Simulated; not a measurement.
# Sn6Ce5LaPd6, a composed functional: a self-consistent calculation at fixed positions

Program: an electronic-structure code (development build), plane waves with its own PAW datasets. The cell is a crystal's, with a point defect. It was generated, and needn't be a real material.

## Input

Lengths are in Å, energies in eV and positions fractional. Keys for the starting density, mixing and convergence are left out.

```yaml
crystal:
  lattice:
    - [4.00582, 6.920411, 0.023553]
    - [-3.888999, 6.867153, 3.969295]
    - [0.100754, -0.029793, 8.084609]
  atoms:
    - { symbol: Sn, position: [0.247262, 0.756061, 0.3645] }
    - { symbol: Sn, position: [0.236679, 0.772717, 0.908198] }
    - { symbol: Sn, position: [0.708629, 0.033455, 0.258731] }
    - { symbol: Sn, position: [0.785756, 0.018314, 0.714211] }
    - { symbol: Sn, position: [0.975553, 0.292114, 0.10445] }
    - { symbol: Sn, position: [0.941559, 0.253617, 0.632258] }
    - { symbol: Ce, position: [0.558944, 0.413299, 0.267708] }
    - { symbol: Ce, position: [0.571095, 0.384487, 0.791767] }
    - { symbol: Ce, position: [0.428918, 0.99741, 0.00708] }
    - { symbol: Ce, position: [0.38417, 0.000156, 0.504463] }
    - { symbol: Ce, position: [0.001376, 0.613858, 0.184127] }
    - { symbol: La, position: [0.027187, 0.586446, 0.710008] }
    - { symbol: Pd, position: [0.305129, 0.328037, 0.079011] }
    - { symbol: Pd, position: [0.339072, 0.343934, 0.531196] }
    - { symbol: Pd, position: [0.678977, 0.67458, 0.431802] }
    - { symbol: Pd, position: [0.645639, 0.667664, 0.89638] }
    - { symbol: Pd, position: [0.973673, 0.006489, 0.001884] }
    - { symbol: Pd, position: [0.00929, 0.009463, 0.500129] }
kpoints:
  mp_grid: { grid: [3, 3, 3], shift: [0.0, 0.0, 0.0] }
magnetization:
  spin_polarized: false
scf:
  occupations: { method: fermi_dirac, width: 0.0591 }
  lower_state_search: "off"
hamiltonian:
  pseudopotentials: { kind: paw }
  xc: { exchange: { slater: 0.29, rpbe: 0.71 }, correlation: lyp }
basis:
  ecutwfc: 420
```

## Result

- Free energy: -116069.9294 eV per cell, -6448.3294 eV per atom (its zero depends on the PAW datasets)
- Energy extrapolated to zero smearing: -116069.6707 eV per cell
- Valence electrons: 263
- k-points at the start of the run: 14
- Spin: not polarised

Electrons near each atom are the smooth valence density's integral over a sphere (radii in Å: Sn 1.40, Ce 1.40, La 1.40, Pd 1.40). The spheres may overlap, only waves up to 11 Å⁻¹ are summed, and the values aren't ionic charges.

| Atom | Electrons |
|---|---|
| Sn 1 | 12.32 |
| Sn 2 | 12.39 |
| Sn 3 | 12.35 |
| Sn 4 | 12.48 |
| Sn 5 | 12.31 |
| Sn 6 | 12.40 |
| Ce 7 | 9.39 |
| Ce 8 | 9.33 |
| Ce 9 | 9.29 |
| Ce 10 | 9.32 |
| Ce 11 | 9.33 |
| La 12 | 8.22 |
| Pd 13 | 17.39 |
| Pd 14 | 17.31 |
| Pd 15 | 17.21 |
| Pd 16 | 17.23 |
| Pd 17 | 17.44 |
| Pd 18 | 17.47 |

Long-wave Fourier components of the smooth valence density, as its integral over the cell times exp(-iG·r), in electrons:

| h k l | d, Å | Re | Im |
|---|---|---|---|
| 0 0 1 | 7.040 | -0.16 | -3.83 |
| 1 0 0 | 6.914 | 10.3 | 1.36 |
| 1 1 0 | 6.901 | 18.7 | 3.95 |
| 0 1 1 | 6.888 | -5.05 | 3.67 |
| 0 1 0 | 6.856 | 12.4 | -5.03 |
| 1 1 1 | 5.701 | 5.27 | 7.52 |
| 1 0 -1 | 5.668 | 12.8 | -7.92 |
| 1 0 1 | 4.425 | -6.09 | 1.36 |
| 1 1 -1 | 4.403 | -9.99 | -10.7 |
| 1 2 1 | 4.343 | 3.45 | 20.1 |
| 1 -1 -1 | 4.334 | -4.74 | -1.70 |
| 0 1 2 | 4.041 | -43.6 | -2.23 |
| 0 1 -1 | 4.022 | -1.86 | -1.53 |
| 2 1 0 | 3.998 | 53.3 | -6.38 |

This state isn't known to be the ground state.
